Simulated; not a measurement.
# YF2, r2SCAN50: a self-consistent calculation at fixed positions

Program: an electronic-structure code (development build), plane waves with its own PAW datasets. The system is an isolated atom, molecule or cluster in a periodic box.

## Input

Lengths are in Å, energies in eV and positions fractional. Keys for the starting density, mixing and convergence are left out.

```yaml
crystal:
  lattice:
    - [8.568716, 0.0, 0.0]
    - [0.0, 9.90649, 0.0]
    - [0.0, 0.0, 10.385078]
  atoms:
    - { symbol: "Y", position: [0.422972764, 0.427318774, 0.593205688] }
    - { symbol: F, position: [0.45567362, 0.36585445, 0.348994318] }
    - { symbol: F, position: [0.577027236, 0.63414555, 0.651005682] }
kpoints:
  mp_grid: { grid: [1, 1, 1], shift: [0, 0, 0] }
magnetization:
  spin_polarized: false
scf:
  occupations: { method: fermi_dirac, width: 0.0994 }
hamiltonian:
  pseudopotentials: { kind: paw }
  xc: r2scan50
total_charge: -1
basis:
  ecutwfc: 500
```

## Result

- Free energy: -5478.1456 eV per cell, -1826.0485 eV per atom (its zero depends on the PAW datasets)
- Valence electrons: 26
- k-points at the start of the run: 1
- Spin: not polarised

Electrons near each atom are the smooth valence density's integral over a sphere (radii in Å: Y 1.40, F 0.96). The spheres may overlap, only waves up to 11 Å⁻¹ are summed, and the values aren't ionic charges.

| Atom | Electrons |
|---|---|
| Y 1 | 8.39 |
| F 2 | 6.69 |
| F 3 | 6.70 |

Long-wave Fourier components of the smooth valence density, as its integral over the cell times exp(-iG·r), in electrons:

| h k l | d, Å | Re | Im |
|---|---|---|---|
| 0 0 1 | 10.385 | -16.6 | 5.57 |
| 0 1 0 | 9.906 | -18.4 | -4.45 |
| 1 0 0 | 8.569 | -21.6 | -3.06 |
| 0 1 1 | 7.168 | 5.73 | -1.17 |
| 0 1 -1 | 7.168 | 18.5 | 7.68 |
| 1 0 1 | 6.609 | 11.9 | -1.19 |
| 1 0 -1 | 6.609 | 15.8 | 6.32 |
| 1 1 0 | 6.481 | 9.59 | 6.57 |
| 1 -1 0 | 6.481 | 21.0 | -1.06 |
| 1 1 1 | 5.498 | 0.31 | -3.76 |
| 1 1 -1 | 5.498 | -13.4 | -6.49 |
| 1 -1 1 | 5.498 | -18.8 | 5.40 |
| 1 -1 -1 | 5.498 | -8.57 | -4.38 |
| 0 0 2 | 5.192 | -1.63 | -7.27 |

This state isn't known to be the ground state.
